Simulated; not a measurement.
# F8P4N4Ge, r2SCAN: a self-consistent calculation at fixed positions

Program: an electronic-structure code (development build), plane waves with its own PAW datasets. The cell is a crystal's, with a point defect. It was generated, and needn't be a real material.

## Input

Lengths are in Å, energies in eV and positions fractional. Keys for the starting density, mixing and convergence are left out.

```yaml
crystal:
  lattice:
    - [4.514289, 2.786423, -0.09154]
    - [4.659654, -2.855837, -5.187373]
    - [-4.284718, 2.580996, -4.700044]
  atoms:
    - { symbol: F, position: [0.434569, 0.88, 0.056422] }
    - { symbol: F, position: [0.449191, 0.378551, 0.548416] }
    - { symbol: F, position: [0.574586, 0.307731, 0.132768] }
    - { symbol: F, position: [0.571543, 0.795575, 0.628118] }
    - { symbol: F, position: [0.176849, 0.751515, 0.184189] }
    - { symbol: F, position: [0.170529, 0.253389, 0.679374] }
    - { symbol: F, position: [0.834868, 0.421863, 0.012531] }
    - { symbol: F, position: [0.8292, 0.933082, 0.509998] }
    - { symbol: P, position: [0.128076, 0.938943, 0.060918] }
    - { symbol: P, position: [0.134644, 0.428945, 0.564817] }
    - { symbol: P, position: [0.86527, 0.319279, 0.182655] }
    - { symbol: P, position: [0.861563, 0.813776, 0.684013] }
    - { symbol: "N", position: [0.912982, 0.440365, 0.356381] }
    - { symbol: "N", position: [0.914427, 0.943615, 0.857439] }
    - { symbol: "N", position: [0.079666, 0.107534, 0.197727] }
    - { symbol: "N", position: [0.089422, 0.606618, 0.688691] }
    - { symbol: Ge, position: [0.388882, 0.592262, 0.980175] }
kpoints:
  mp_grid: { grid: [4, 3, 3], shift: [0.0, 0.0, 0.5] }
magnetization:
  spin_polarized: false
scf:
  occupations: { method: fermi_dirac, width: 0.0601 }
  lower_state_search: "off"
hamiltonian:
  pseudopotentials: { kind: paw }
  xc: r2scan
basis:
  ecutwfc: 500
```

## Result

- Free energy: -15352.5528 eV per cell, -903.0913 eV per atom (its zero depends on the PAW datasets)
- Energy extrapolated to zero smearing: -15352.5184 eV per cell
- Valence electrons: 110
- k-points at the start of the run: 19
- Spin: not polarised

Electrons near each atom are the smooth valence density's integral over a sphere (radii in Å: F 0.96, P 1.39, N 1.02, Ge 1.40). The spheres may overlap, only waves up to 11 Å⁻¹ are summed, and the values aren't ionic charges.

| Atom | Electrons |
|---|---|
| F 1 | 6.89 |
| F 2 | 6.80 |
| F 3 | 6.94 |
| F 4 | 6.88 |
| F 5 | 6.87 |
| F 6 | 6.89 |
| F 7 | 7.06 |
| F 8 | 6.94 |
| P 9 | 9.60 |
| P 10 | 9.49 |
| P 11 | 11.29 |
| P 12 | 10.11 |
| N 13 | 5.70 |
| N 14 | 5.67 |
| N 15 | 5.48 |
| N 16 | 5.53 |
| Ge 17 | 13.13 |

Long-wave Fourier components of the smooth valence density, as its integral over the cell times exp(-iG·r), in electrons:

| h k l | d, Å | Re | Im |
|---|---|---|---|
| 0 1 0 | 7.077 | -11.1 | 6.45 |
| 0 0 1 | 6.487 | 12.0 | 0.86 |
| 0 1 1 | 4.928 | -11.0 | 5.87 |
| 1 1 0 | 4.742 | 13.0 | 0.45 |
| 1 0 0 | 4.726 | 2.89 | -6.54 |
| 0 1 -1 | 4.649 | 3.71 | 6.73 |
| 1 0 -1 | 4.587 | -9.26 | -6.65 |
| 1 1 -1 | 4.483 | 37.6 | 0.20 |
| 0 2 0 | 3.538 | -1.15 | 21.9 |
| 1 2 0 | 3.449 | -9.95 | 4.39 |
| 1 -1 0 | 3.429 | 2.80 | 10.6 |
| 1 -1 -1 | 3.425 | -0.55 | -20.4 |
| 1 1 1 | 3.396 | 13.4 | -27.5 |
| 1 0 1 | 3.342 | -6.65 | -7.79 |

This state isn't known to be the ground state.
